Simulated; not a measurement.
# In4As4Sr2, r2SCAN: a self-consistent calculation at fixed positions

Program: an electronic-structure code (development build), plane waves with its own PAW datasets. The cell is a known structure type with other elements put in, at an estimated volume. It was generated, and needn't be a real material.

## Input

Lengths are in Å, energies in eV and positions fractional. Keys for the starting density, mixing and convergence are left out.

```yaml
crystal:
  lattice:
    - [4.163893, 0.0, 0.0]
    - [-2.081947, 3.606041, 0.0]
    - [0.0, 0.0, 17.79306]
  atoms:
    - { symbol: In, position: [0.33333, 0.66667, 0.17198] }
    - { symbol: In, position: [0.66667, 0.33333, 0.67198] }
    - { symbol: In, position: [0.33333, 0.66667, 0.32802] }
    - { symbol: In, position: [0.66667, 0.33333, 0.82802] }
    - { symbol: As, position: [0.33333, 0.66667, 0.60362] }
    - { symbol: As, position: [0.66667, 0.33333, 0.10362] }
    - { symbol: As, position: [0.33333, 0.66667, 0.89638] }
    - { symbol: As, position: [0.66667, 0.33333, 0.39638] }
    - { symbol: Sr, position: [0.0, 0.0, 0.0] }
    - { symbol: Sr, position: [0.0, 0.0, 0.5] }
kpoints:
  mp_grid: { grid: [5, 5, 1], shift: [0.0, 0.0, 0.5] }
magnetization:
  spin_polarized: false
scf:
  occupations: { method: cold, width: 0.0118 }
  lower_state_search: "off"
hamiltonian:
  pseudopotentials: { kind: paw }
  xc: r2scan
basis:
  ecutwfc: 500
```

## Result

- Free energy: -49023.5794 eV per cell, -4902.3579 eV per atom (its zero depends on the PAW datasets)
- Energy extrapolated to zero smearing: -49023.5794 eV per cell
- Valence electrons: 132
- k-points at the start of the run: 5
- Spin: not polarised

Electrons near each atom are the smooth valence density's integral over a sphere (radii in Å: In 1.40, As 1.40, Sr 1.40). The spheres may overlap, only waves up to 11 Å⁻¹ are summed, and the values aren't ionic charges.

| Atom | Electrons |
|---|---|
| In 1 | 11.49 |
| In 2 | 11.49 |
| In 3 | 11.49 |
| In 4 | 11.49 |
| As 5 | 14.25 |
| As 6 | 14.25 |
| As 7 | 14.25 |
| As 8 | 14.25 |
| Sr 9 | 8.10 |
| Sr 10 | 8.10 |

Long-wave Fourier components of the smooth valence density, as its integral over the cell times exp(-iG·r), in electrons:

| h k l | d, Å | Re | Im |
|---|---|---|---|
| 0 0 2 | 8.896 | 6.11 | 0.00 |
| 0 0 4 | 4.448 | -44.0 | 0.00 |
| 0 1 0 | 3.606 | -29.0 | 0.00 |
| 1 0 0 | 3.606 | -29.0 | 0.00 |
| 1 -1 0 | 3.606 | -29.0 | 0.00 |
| 0 1 1 | 3.534 | 2.75 | 0.00 |
| 0 1 -1 | 3.534 | -2.75 | 0.00 |
| 1 0 1 | 3.534 | -2.75 | 0.00 |
| 1 0 -1 | 3.534 | 2.75 | 0.00 |
| 1 -1 1 | 3.534 | 2.75 | 0.00 |
| 1 -1 -1 | 3.534 | -2.75 | 0.00 |
| 0 1 2 | 3.342 | 13.9 | 0.00 |
| 0 1 -2 | 3.342 | 13.9 | 0.00 |
| 1 0 2 | 3.342 | 13.9 | 0.00 |

This state isn't known to be the ground state.
